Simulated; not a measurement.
# Ba2MnTeO6, r2SCAN +U: a self-consistent calculation at fixed positions

Program: an electronic-structure code (development build), plane waves with its own PAW datasets. The cell is a slab in vacuum. It was generated, and needn't be a real material.

## Input

Lengths are in Å, energies in eV and positions fractional. Keys for the starting density, mixing and convergence are left out.

```yaml
crystal:
  lattice:
    - [5.965655, 0.0, 0.0]
    - [-2.935909, 5.241572, 0.0]
    - [0.0, 0.0, 20.75958584]
  atoms:
    - { symbol: Ba, position: [0.484311, 0.552015, 0.58531739] }
    - { symbol: Ba, position: [0.136474, 0.882313, 0.46709878] }
    - { symbol: Mn, position: [0.802151, 0.219165, 0.52746031], spin: 4.5 }
    - { symbol: Te, position: [0.458961, 0.543061, 0.4094494] }
    - { symbol: O, position: [0.988265, 0.572068, 0.5872016] }
    - { symbol: O, position: [0.629721, 0.387731, 0.46507324] }
    - { symbol: O, position: [0.632996, 0.858991, 0.46434027] }
    - { symbol: O, position: [0.985424, 0.044789, 0.5905506] }
    - { symbol: O, position: [0.46262, 0.039403, 0.58993321] }
    - { symbol: O, position: [0.152432, 0.392972, 0.46782259] }
kpoints:
  mp_grid: { grid: [4, 4, 1], shift: [0.0, 0.0, 0.0] }
magnetization:
  spin_polarized: true
scf:
  occupations: { method: methfessel_paxton, width: 0.1192 }
hamiltonian:
  pseudopotentials: { kind: paw }
  xc: r2scan
  hubbard:
    projectors: all-electron-ortho-atomic
    sites: [{ species: Mn, l: d, u_eff: 4.98 }]
efield:
  axis: 3
  dipole_correction: true
  amplitude: 0.217
basis:
  ecutwfc: 500
```

## Result

- Free energy: -26236.5005 eV per cell, -2623.6501 eV per atom (its zero depends on the PAW datasets)
- Energy extrapolated to zero smearing: -26236.5018 eV per cell
- Valence electrons: 87
- k-points at the start of the run: 10
- Spin: collinear
- Total spin moment of the cell: about 3.0 μB

Electrons near each atom are the smooth valence density's integral over a sphere (radii in Å: Ba 1.40, Mn 1.40, Te 1.40, O 0.95). The spheres may overlap, only waves up to 11 Å⁻¹ are summed, and the values aren't ionic charges. The spin moments are the program's own, from other spheres that don't overlap.

| Atom | Electrons | Spin moment, μB |
|---|---|---|
| Ba 1 | 7.29 | 0.02 |
| Ba 2 | 7.30 | 0.02 |
| Mn 3 | 13.88 | 4.22 |
| Te 4 | 14.25 | 0.06 |
| O 5 | 5.39 | -0.71 |
| O 6 | 5.62 | 0.01 |
| O 7 | 5.62 | 0.03 |
| O 8 | 5.36 | -0.80 |
| O 9 | 5.38 | -0.74 |
| O 10 | 5.64 | 0.01 |

Eigenvalues of the Hubbard occupation matrices (spin up; spin down):

- Mn 3 3d: 0.94 0.94 1.00 1.00 1.00; 0.03 0.03 0.03 0.07 0.07

Long-wave Fourier components of the smooth valence density, as the integral over the cell of the density times exp(-iG·r), in electrons:

| h k l | d, Å | Re | Im |
|---|---|---|---|
| 0 0 1 | 20.760 | -78.5 | 2.84 |
| 0 0 2 | 10.380 | 56.2 | -4.16 |
| 0 0 3 | 6.920 | -27.9 | 3.01 |
| 0 1 0 | 5.242 | -10.5 | -5.92 |
| 1 0 0 | 5.205 | -9.09 | 6.57 |
| 0 0 4 | 5.190 | 2.85 | 0.50 |
| 1 -1 0 | 5.165 | 2.45 | 11.1 |
| 0 1 1 | 5.082 | 12.2 | 13.8 |
| 0 1 -1 | 5.082 | 5.08 | -0.70 |
| 1 0 1 | 5.048 | 3.70 | 0.25 |
| 1 0 -1 | 5.048 | 10.4 | -14.4 |
| 1 -1 1 | 5.012 | 2.05 | -17.6 |
| 1 -1 -1 | 5.012 | -3.30 | -2.61 |
| 0 1 2 | 4.679 | -10.2 | -20.0 |

This state isn't known to be the ground state.
